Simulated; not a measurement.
# Ga2As4, r2SCAN: a self-consistent calculation at fixed positions

Program: an electronic-structure code (development build), plane waves with its own PAW datasets. The cell is a known structure type with other elements put in, then strained and with its atoms displaced. It was generated, and needn't be a real material.

## Input

Lengths are in Å, energies in eV and positions fractional. Keys for the starting density, mixing and convergence are left out.

```yaml
crystal:
  lattice:
    - [5.815666, -0.032047, -0.026377]
    - [-0.036507, 6.491991, 0.085443]
    - [-0.014426, 0.041019, 2.927057]
  atoms:
    - { symbol: Ga, position: [0.018417, 0.998211, 0.042744] }
    - { symbol: Ga, position: [0.453053, 0.447839, 0.524149] }
    - { symbol: As, position: [0.127053, 0.341768, 0.00834] }
    - { symbol: As, position: [0.872633, 0.633016, 0.056984] }
    - { symbol: As, position: [0.753885, 0.130386, 0.544599] }
    - { symbol: As, position: [0.274726, 0.869731, 0.414523] }
kpoints:
  mp_grid: { grid: [3, 3, 6], shift: [0.0, 0.0, 0.5] }
magnetization:
  spin_polarized: false
scf:
  occupations: { method: fermi_dirac }
  lower_state_search: "off"
hamiltonian:
  pseudopotentials: { kind: paw }
  xc: r2scan
basis:
  ecutwfc: 500
```

## Result

- Free energy: -27034.1579 eV per cell, -4505.6930 eV per atom (its zero depends on the PAW datasets)
- Energy extrapolated to zero smearing: -27034.1188 eV per cell
- Valence electrons: 86
- k-points at the start of the run: 27
- Spin: not polarised

Electrons near each atom are the smooth valence density's integral over a sphere (radii in Å: Ga 1.40, As 1.40). The spheres may overlap, only waves up to 11 Å⁻¹ are summed, and the values aren't ionic charges.

| Atom | Electrons |
|---|---|
| Ga 1 | 13.23 |
| Ga 2 | 11.97 |
| As 3 | 14.35 |
| As 4 | 14.01 |
| As 5 | 14.22 |
| As 6 | 14.37 |

Long-wave Fourier components of the smooth valence density, as its integral over the cell times exp(-iG·r), in electrons:

| h k l | d, Å | Re | Im |
|---|---|---|---|
| 0 1 0 | 6.490 | 2.72 | -4.95 |
| 1 0 0 | 5.815 | 17.1 | -4.49 |
| 1 -1 0 | 4.355 | 5.98 | -0.29 |
| 1 1 0 | 4.308 | 11.8 | 1.63 |
| 0 2 0 | 3.245 | 10.2 | 5.12 |
| 0 0 1 | 2.926 | 0.85 | -7.35 |
| 2 0 0 | 2.908 | -3.71 | 6.34 |
| 1 -2 0 | 2.847 | -35.4 | 6.28 |
| 1 2 0 | 2.821 | 32.6 | -8.13 |
| 0 1 1 | 2.695 | 1.54 | -0.40 |
| 2 -1 0 | 2.664 | 4.45 | -3.51 |
| 2 1 0 | 2.643 | -24.9 | -7.13 |
| 0 1 -1 | 2.641 | -13.9 | 4.66 |
| 1 0 -1 | 2.624 | 34.4 | 5.22 |

This state isn't known to be the ground state.
